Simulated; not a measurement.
# Te4Tm4, PBE +U: a self-consistent calculation at fixed positions

Program: an electronic-structure code (development build), plane waves with its own PAW datasets. The cell is strained, with displaced atoms. It was generated, and needn't be a real material.

## Input

Lengths are in Å, energies in eV and positions fractional. Keys for the starting density, mixing and convergence are left out.

```yaml
crystal:
  lattice:
    - [-2.937839, 3.042047, 6.210603]
    - [3.121308, -2.9426, 6.252614]
    - [3.062985, 3.025735, 0.070729]
  atoms:
    - { symbol: Te, position: [0.021635, 0.00099, 0.998713] }
    - { symbol: Te, position: [0.944191, 0.516731, 0.520446] }
    - { symbol: Te, position: [0.482577, 0.021989, 0.486629] }
    - { symbol: Te, position: [0.509342, 0.558384, 0.886581] }
    - { symbol: Tm, position: [0.265665, 0.277607, 0.010868] }
    - { symbol: Tm, position: [0.206773, 0.762538, 0.447698] }
    - { symbol: Tm, position: [0.713955, 0.262154, 0.513051] }
    - { symbol: Tm, position: [0.765469, 0.761754, 0.047061] }
kpoints:
  mp_grid: { grid: [3, 3, 4], shift: [0.5, 0.5, 0.5] }
magnetization:
  spin_polarized: false
scf:
  occupations: { method: gaussian, width: 0.0723 }
hamiltonian:
  pseudopotentials: { kind: paw }
  xc: pbe
  hubbard:
    projectors: all-electron-ortho-atomic
    sites: [{ species: Tm, l: f, u_eff: 5.43 }]
basis:
  ecutwfc: 420
```

## Result

- Free energy: -79567.3220 eV per cell, -9945.9153 eV per atom (its zero depends on the PAW datasets)
- Energy extrapolated to zero smearing: -79567.2595 eV per cell
- Valence electrons: 156
- k-points at the start of the run: 18
- Spin: not polarised

Electrons near each atom are the smooth valence density's integral over a sphere (radii in Å: Te 1.40, Tm 1.40). The spheres may overlap, only waves up to 11 Å⁻¹ are summed, and the values aren't ionic charges.

| Atom | Electrons |
|---|---|
| Te 1 | 14.38 |
| Te 2 | 14.36 |
| Te 3 | 14.31 |
| Te 4 | 14.31 |
| Tm 5 | 20.92 |
| Tm 6 | 21.04 |
| Tm 7 | 20.98 |
| Tm 8 | 21.06 |

Eigenvalues of the Hubbard occupation matrices (for one spin):

- Tm 5 4f: 0.46 0.99 1.00 1.00 1.00 1.00 1.00
- Tm 6 4f: 0.44 0.99 0.99 1.00 1.00 1.00 1.00
- Tm 7 4f: 0.45 0.99 1.00 1.00 1.00 1.00 1.00
- Tm 8 4f: 0.44 0.99 0.99 1.00 1.00 1.00 1.00

Long-wave Fourier components of the smooth valence density, as the integral over the cell of the density times exp(-iG·r), in electrons:

| h k l | d, Å | Re | Im |
|---|---|---|---|
| 0 1 0 | 7.061 | -1.13 | 4.87 |
| 1 0 0 | 7.000 | 0.00 | 2.50 |
| 1 1 0 | 6.229 | -0.50 | 5.37 |
| 0 0 1 | 4.303 | -2.61 | -2.65 |
| 1 -1 0 | 4.258 | 2.86 | -17.2 |
| 1 2 0 | 3.746 | 5.86 | 8.52 |
| 0 1 1 | 3.722 | 9.70 | -6.09 |
| 2 1 0 | 3.719 | 5.85 | -3.22 |
| 1 0 1 | 3.680 | -1.30 | -12.5 |
| 1 0 -1 | 3.652 | 6.56 | 1.79 |
| 0 1 -1 | 3.629 | -6.66 | 13.4 |
| 1 1 1 | 3.595 | -21.3 | 7.30 |
| 0 2 0 | 3.530 | -27.6 | 1.18 |
| 2 0 0 | 3.500 | -24.2 | -4.60 |

This state isn't known to be the ground state. Spin polarisation was switched off, and a magnetic state may lie much lower.
